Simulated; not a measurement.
# B4Ce2C4, PBE: a self-consistent calculation at fixed positions

Program: an electronic-structure code (development build), plane waves with its own PAW datasets. The cell matches entry 1526159 of the Crystallography Open Database, at 1.019 times its volume per atom.

## Input

Lengths are in Å, energies in eV and positions fractional. Keys for the starting density, mixing and convergence are left out.

```yaml
crystal:
  lattice:
    - [5.424908, 0.0, 0.0]
    - [0.0, 5.424908, 0.0]
    - [0.0, 0.0, 3.884783]
  atoms:
    - { symbol: B, position: [0.3608, 0.8608, 0.5] }
    - { symbol: B, position: [0.1392, 0.3608, 0.5] }
    - { symbol: B, position: [0.6392, 0.1392, 0.5] }
    - { symbol: B, position: [0.8608, 0.6392, 0.5] }
    - { symbol: Ce, position: [0.0, 0.0, 0.0] }
    - { symbol: Ce, position: [0.5, 0.5, 0.0] }
    - { symbol: C, position: [0.1605, 0.6605, 0.5] }
    - { symbol: C, position: [0.3395, 0.1605, 0.5] }
    - { symbol: C, position: [0.8395, 0.3395, 0.5] }
    - { symbol: C, position: [0.6605, 0.8395, 0.5] }
kpoints:
  mp_grid: { grid: [4, 4, 5], shift: [0.0, 0.0, 0.0] }
magnetization:
  spin_polarized: false
scf:
  occupations: { method: fermi_dirac }
  lower_state_search: "off"
hamiltonian:
  pseudopotentials: { kind: paw }
  xc: pbe
basis:
  ecutwfc: 420
```

## Result

- Free energy: -14782.8945 eV per cell, -1478.2895 eV per atom (its zero depends on the PAW datasets)
- Energy extrapolated to zero smearing: -14782.7038 eV per cell
- Valence electrons: 52
- k-points at the start of the run: 18
- Spin: not polarised

Electrons near each atom are the smooth valence density's integral over a sphere (radii in Å: B 1.15, Ce 1.40, C 1.06). The spheres may overlap, only waves up to 11 Å⁻¹ are summed, and the values aren't ionic charges.

| Atom | Electrons |
|---|---|
| B 1 | 3.69 |
| B 2 | 3.69 |
| B 3 | 3.69 |
| B 4 | 3.69 |
| Ce 5 | 9.37 |
| Ce 6 | 9.37 |
| C 7 | 4.22 |
| C 8 | 4.22 |
| C 9 | 4.22 |
| C 10 | 4.22 |

Long-wave Fourier components of the smooth valence density, as its integral over the cell times exp(-iG·r), in electrons:

| h k l | d, Å | Re | Im |
|---|---|---|---|
| 0 0 1 | 3.885 | -6.27 | 0.00 |
| 1 1 0 | 3.836 | 6.52 | 0.00 |
| 1 -1 0 | 3.836 | 6.52 | 0.00 |
| 1 1 1 | 2.729 | 12.0 | 0.00 |
| 1 1 -1 | 2.729 | 12.0 | 0.00 |
| 1 -1 1 | 2.729 | 12.0 | 0.00 |
| 1 -1 -1 | 2.729 | 12.0 | 0.00 |
| 0 2 0 | 2.712 | 2.81 | 0.00 |
| 2 0 0 | 2.712 | 2.81 | 0.00 |
| 1 2 0 | 2.426 | -2.82 | 0.00 |
| 1 -2 0 | 2.426 | 2.82 | 0.00 |
| 2 1 0 | 2.426 | 2.82 | 0.00 |
| 2 -1 0 | 2.426 | -2.82 | 0.00 |
| 0 2 1 | 2.224 | 7.94 | 0.00 |

This state isn't known to be the ground state.
